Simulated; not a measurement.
# Ru4Eu2Ga6, a composed functional: a self-consistent calculation at fixed positions

Program: an electronic-structure code (development build), plane waves with its own PAW datasets. The cell is a known structure type with other elements put in, then strained and with its atoms displaced. It was generated, and needn't be a real material.

## Input

Lengths are in Å, energies in eV and positions fractional. Keys for the starting density, mixing and convergence are left out.

```yaml
crystal:
  lattice:
    - [5.217683, 3.952992, -0.053088]
    - [5.252543, -3.998889, -0.005421]
    - [0.029994, 0.032173, -5.476079]
  atoms:
    - { symbol: Ru, position: [0.194566, 0.199657, 0.993248] }
    - { symbol: Ru, position: [0.794353, 0.782734, 0.48266] }
    - { symbol: Ru, position: [0.783115, 0.806727, 0.998002] }
    - { symbol: Ru, position: [0.228533, 0.208811, 0.485617] }
    - { symbol: Eu, position: [0.356728, 0.667533, 0.763387] }
    - { symbol: Eu, position: [0.652797, 0.344319, 0.229763] }
    - { symbol: Ga, position: [0.526849, 0.093381, 0.765605] }
    - { symbol: Ga, position: [0.459338, 0.936656, 0.252566] }
    - { symbol: Ga, position: [0.065983, 0.559841, 0.269743] }
    - { symbol: Ga, position: [0.911211, 0.461553, 0.755747] }
    - { symbol: Ga, position: [0.908582, 0.072788, 0.750873] }
    - { symbol: Ga, position: [0.059292, 0.951552, 0.246888] }
kpoints:
  mp_grid: { grid: [3, 3, 4], shift: [0.5, 0.0, 0.5] }
magnetization:
  spin_polarized: false
scf:
  occupations: { method: fermi_dirac }
  lower_state_search: "off"
hamiltonian:
  pseudopotentials: { kind: paw }
  xc: { exchange: b88, correlation: pbe }
basis:
  ecutwfc: 420
```

## Result

- Free energy: -63917.5739 eV per cell, -5326.4645 eV per atom (its zero depends on the PAW datasets)
- Energy extrapolated to zero smearing: -63916.5935 eV per cell
- Valence electrons: 176
- k-points at the start of the run: 18
- Spin: not polarised

Electrons near each atom are the smooth valence density's integral over a sphere (radii in Å: Ru 1.40, Eu 1.40, Ga 1.40). The spheres may overlap, only waves up to 11 Å⁻¹ are summed, and the values aren't ionic charges.

| Atom | Electrons |
|---|---|
| Ru 1 | 15.29 |
| Ru 2 | 15.32 |
| Ru 3 | 15.32 |
| Ru 4 | 15.24 |
| Eu 5 | 14.63 |
| Eu 6 | 14.68 |
| Ga 7 | 12.41 |
| Ga 8 | 12.47 |
| Ga 9 | 12.38 |
| Ga 10 | 12.24 |
| Ga 11 | 12.26 |
| Ga 12 | 12.31 |

Long-wave Fourier components of the smooth valence density, as its integral over the cell times exp(-iG·r), in electrons:

| h k l | d, Å | Re | Im |
|---|---|---|---|
| 0 1 0 | 6.359 | 20.7 | -1.58 |
| 1 0 0 | 6.305 | 14.9 | 3.27 |
| 0 0 1 | 5.476 | 3.27 | -1.86 |
| 1 1 0 | 5.235 | -30.0 | -0.47 |
| 1 0 1 | 4.168 | -5.14 | -0.43 |
| 0 1 -1 | 4.155 | -1.17 | -0.18 |
| 0 1 1 | 4.144 | 7.02 | -3.52 |
| 1 0 -1 | 4.101 | 2.63 | 4.88 |
| 1 -1 0 | 3.976 | 12.2 | -3.50 |
| 1 1 1 | 3.805 | 6.53 | -0.23 |
| 1 1 -1 | 3.763 | 2.82 | -4.59 |
| 1 -1 1 | 3.236 | -25.1 | -0.09 |
| 1 2 0 | 3.206 | -18.8 | 0.17 |
| 1 -1 -1 | 3.199 | 24.1 | 5.88 |

This state isn't known to be the ground state.
